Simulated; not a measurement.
# Sr4, a composed functional: a self-consistent calculation at fixed positions

Program: an electronic-structure code (development build), plane waves with its own PAW datasets. The cell is a known structure type with other elements put in, at an estimated volume. It was generated, and needn't be a real material.

## Input

Lengths are in Å, energies in eV and positions fractional. Keys for the starting density, mixing and convergence are left out.

```yaml
crystal:
  lattice:
    - [3.738756, 0.0, 0.0]
    - [-1.869378, 3.237858, 0.0]
    - [0.0, 0.0, 12.049169]
  atoms:
    - { symbol: Sr, position: [0.0, 0.0, 0.0] }
    - { symbol: Sr, position: [0.0, 0.0, 0.5] }
    - { symbol: Sr, position: [0.3333, 0.6667, 0.25] }
    - { symbol: Sr, position: [0.6666, 0.3333, 0.75] }
kpoints:
  mp_grid: { grid: [6, 6, 2], shift: [0.0, 0.0, 0.0] }
magnetization:
  spin_polarized: false
scf:
  occupations: { method: gaussian, width: 0.0104 }
  lower_state_search: "off"
hamiltonian:
  pseudopotentials: { kind: paw }
  xc: { exchange: slater, correlation: pbe }
basis:
  ecutwfc: 420
```

## Result

- Free energy: -13605.0022 eV per cell, -3401.2505 eV per atom (its zero depends on the PAW datasets)
- Energy extrapolated to zero smearing: -13605.0015 eV per cell
- Valence electrons: 40
- k-points at the start of the run: 26
- Spin: not polarised

Electrons near each atom are the smooth valence density's integral over a sphere (radii in Å: Sr 1.40). The spheres may overlap, only waves up to 11 Å⁻¹ are summed, and the values aren't ionic charges.

| Atom | Electrons |
|---|---|
| Sr 1 | 8.10 |
| Sr 2 | 8.10 |
| Sr 3 | 8.10 |
| Sr 4 | 8.10 |

Long-wave Fourier components of the smooth valence density, as its integral over the cell times exp(-iG·r), in electrons:

| h k l | d, Å | Re | Im |
|---|---|---|---|
| 0 1 0 | 3.238 | 4.90 | 0.00 |
| 1 0 0 | 3.238 | 4.90 | 0.00 |
| 1 -1 0 | 3.238 | 4.90 | 0.00 |
| 0 1 1 | 3.127 | 8.20 | 0.00 |
| 0 1 -1 | 3.127 | -8.20 | 0.00 |
| 1 0 1 | 3.127 | -8.20 | 0.00 |
| 1 0 -1 | 3.127 | 8.20 | 0.00 |
| 1 -1 1 | 3.127 | 8.20 | 0.00 |
| 1 -1 -1 | 3.127 | -8.20 | 0.00 |
| 0 0 4 | 3.012 | 18.3 | 0.00 |
| 0 1 2 | 2.852 | 12.9 | 0.00 |
| 0 1 -2 | 2.852 | 12.9 | 0.00 |
| 1 0 2 | 2.852 | 12.9 | 0.00 |
| 1 0 -2 | 2.852 | 12.9 | 0.00 |

This state isn't known to be the ground state.
